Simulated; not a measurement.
# Ru2PdRhAs2, PBE: a self-consistent calculation at fixed positions

Program: an electronic-structure code (development build), plane waves with its own PAW datasets. The cell is a crystal's, with a point defect. It was generated, and needn't be a real material.

## Input

Lengths are in Å, energies in eV and positions fractional. Keys for the starting density, mixing and convergence are left out.

```yaml
crystal:
  lattice:
    - [3.554882, -0.015965, 0.007679]
    - [-0.015965, 3.647906, 0.012856]
    - [0.01332, 0.0223, 6.70293]
  atoms:
    - { symbol: Ru, position: [0.75568, 0.250532, 0.991917] }
    - { symbol: Ru, position: [0.249564, 0.758205, 0.003243] }
    - { symbol: Pd, position: [0.245749, 0.242123, 0.357997] }
    - { symbol: Rh, position: [0.744696, 0.771201, 0.625885] }
    - { symbol: As, position: [0.254863, 0.255069, 0.755555] }
    - { symbol: As, position: [0.749441, 0.770908, 0.243599] }
kpoints:
  mp_grid: { grid: [5, 5, 3], shift: [0.0, 0.0, 0.5] }
magnetization:
  spin_polarized: false
scf:
  occupations: { method: fermi_dirac, width: 0.02 }
  lower_state_search: "off"
hamiltonian:
  pseudopotentials: { kind: paw }
  xc: pbe
basis:
  ecutwfc: 420
```

## Result

- Free energy: -34845.0761 eV per cell, -5807.5127 eV per atom (its zero depends on the PAW datasets)
- Energy extrapolated to zero smearing: -34845.0705 eV per cell
- Valence electrons: 97
- k-points at the start of the run: 38
- Spin: not polarised

Electrons near each atom are the smooth valence density's integral over a sphere (radii in Å: Ru 1.40, Pd 1.40, Rh 1.40, As 1.40). The spheres may overlap, only waves up to 11 Å⁻¹ are summed, and the values aren't ionic charges.

| Atom | Electrons |
|---|---|
| Ru 1 | 15.78 |
| Ru 2 | 15.77 |
| Pd 3 | 17.34 |
| Rh 4 | 16.18 |
| As 5 | 14.68 |
| As 6 | 14.70 |

Long-wave Fourier components of the smooth valence density, as its integral over the cell times exp(-iG·r), in electrons:

| h k l | d, Å | Re | Im |
|---|---|---|---|
| 0 0 1 | 6.703 | 8.59 | -1.37 |
| 0 1 0 | 3.648 | 3.98 | -1.15 |
| 1 0 0 | 3.555 | -0.01 | -0.95 |
| 0 0 2 | 3.351 | -2.99 | 1.19 |
| 0 1 1 | 3.213 | 3.12 | -1.28 |
| 0 1 -1 | 3.195 | -4.92 | 0.95 |
| 1 0 1 | 3.146 | 3.00 | -1.01 |
| 1 0 -1 | 3.135 | -2.13 | 0.56 |
| 1 -1 0 | 2.557 | 20.5 | 2.34 |
| 1 1 0 | 2.535 | -20.4 | 1.12 |
| 0 1 2 | 2.476 | 20.3 | 1.23 |
| 0 1 -2 | 2.459 | -21.3 | 2.90 |
| 1 0 2 | 2.444 | 18.9 | 2.48 |
| 1 0 -2 | 2.433 | -17.8 | 1.35 |

This state isn't known to be the ground state.
